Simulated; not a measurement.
# Rh2F6, PBE +U: a self-consistent calculation at fixed positions

Program: an electronic-structure code (development build), plane waves with its own PAW datasets. The cell is a known structure type with other elements put in, at an estimated volume. It was generated, and needn't be a real material.

## Input

Lengths are in Å, energies in eV and positions fractional. Keys for the starting density, mixing and convergence are left out.

```yaml
crystal:
  lattice:
    - [2.204636, -1.594131, -4.00945]
    - [0.0, 2.72061, -4.00945]
    - [3.119912, 1.594131, 4.00945]
  atoms:
    - { symbol: Rh, position: [0.0, 0.0, 0.0], spin: 1, spin_axis: [-0.94423, 0.30567, -0.12244] }
    - { symbol: Rh, position: [0.5, 0.5, 0.5], spin: 1, spin_axis: [-0.15158, 0.85257, -0.50015] }
    - { symbol: F, position: [0.917, 0.583, 0.75] }
    - { symbol: F, position: [0.25, 0.917, 0.75] }
    - { symbol: F, position: [0.583, 0.25, 0.75] }
    - { symbol: F, position: [0.083, 0.417, 0.25] }
    - { symbol: F, position: [0.75, 0.083, 0.25] }
    - { symbol: F, position: [0.417, 0.75, 0.25] }
kpoints:
  mp_grid: { grid: [5, 5, 4], shift: [0.0, 0.0, 0.0] }
magnetization:
  noncollinear: true
  spin_orbit: false
scf:
  occupations: { method: fermi_dirac, width: 0.0983 }
hamiltonian:
  pseudopotentials: { kind: paw }
  xc: pbe
  hubbard:
    sites: [{ species: Rh, l: d, u_eff: 3.0 }]
    projectors: all-electron-ortho-atomic
basis:
  ecutwfc: 420
```

## Result

- Free energy: -17648.3933 eV per cell, -2206.0492 eV per atom (its zero depends on the PAW datasets)
- Energy extrapolated to zero smearing: -17648.3933 eV per cell
- Valence electrons: 76
- k-points at the start of the run: 51
- Spin: spinor wavefunctions, with every site's spin moment under 0.01 μB

Electrons near each atom are the smooth valence density's integral over a sphere (radii in Å: Rh 1.40, F 0.96). The spheres may overlap, only waves up to 11 Å⁻¹ are summed, and the values aren't ionic charges.

| Atom | Electrons |
|---|---|
| Rh 1 | 16.63 |
| Rh 2 | 16.63 |
| F 3 | 6.73 |
| F 4 | 6.73 |
| F 5 | 6.73 |
| F 6 | 6.73 |
| F 7 | 6.73 |
| F 8 | 6.73 |

Eigenvalues of the Hubbard occupation matrices (spin and orbital together):

- Rh 1 4d: 0.33 0.33 0.33 0.33 0.98 0.98 0.98 0.98 0.99 0.99
- Rh 2 4d: 0.33 0.33 0.33 0.33 0.98 0.98 0.98 0.98 0.99 0.99

Long-wave Fourier components of the smooth valence density, as its integral over the cell times exp(-iG·r), in electrons:

| h k l | d, Å | Re | Im |
|---|---|---|---|
| 0 1 -1 | 3.570 | 23.5 | 0.00 |
| 1 1 0 | 3.570 | 23.5 | 0.00 |
| 1 0 -1 | 3.570 | 23.5 | 0.00 |
| 0 1 1 | 2.641 | 18.8 | 0.00 |
| 1 0 1 | 2.641 | 18.8 | 0.00 |
| 1 1 -2 | 2.641 | 18.8 | 0.00 |
| 1 -1 0 | 2.423 | 3.07 | 0.00 |
| 1 2 -1 | 2.423 | 3.07 | 0.00 |
| 2 1 -1 | 2.423 | 3.07 | 0.00 |
| 0 0 2 | 2.265 | -10.8 | 0.00 |
| 1 2 0 | 2.136 | 22.0 | 0.00 |
| 1 -1 -1 | 2.136 | -22.0 | 0.00 |
| 1 -1 1 | 2.136 | 22.0 | 0.00 |
| 1 2 -2 | 2.136 | -22.0 | 0.00 |

This state isn't known to be the ground state.
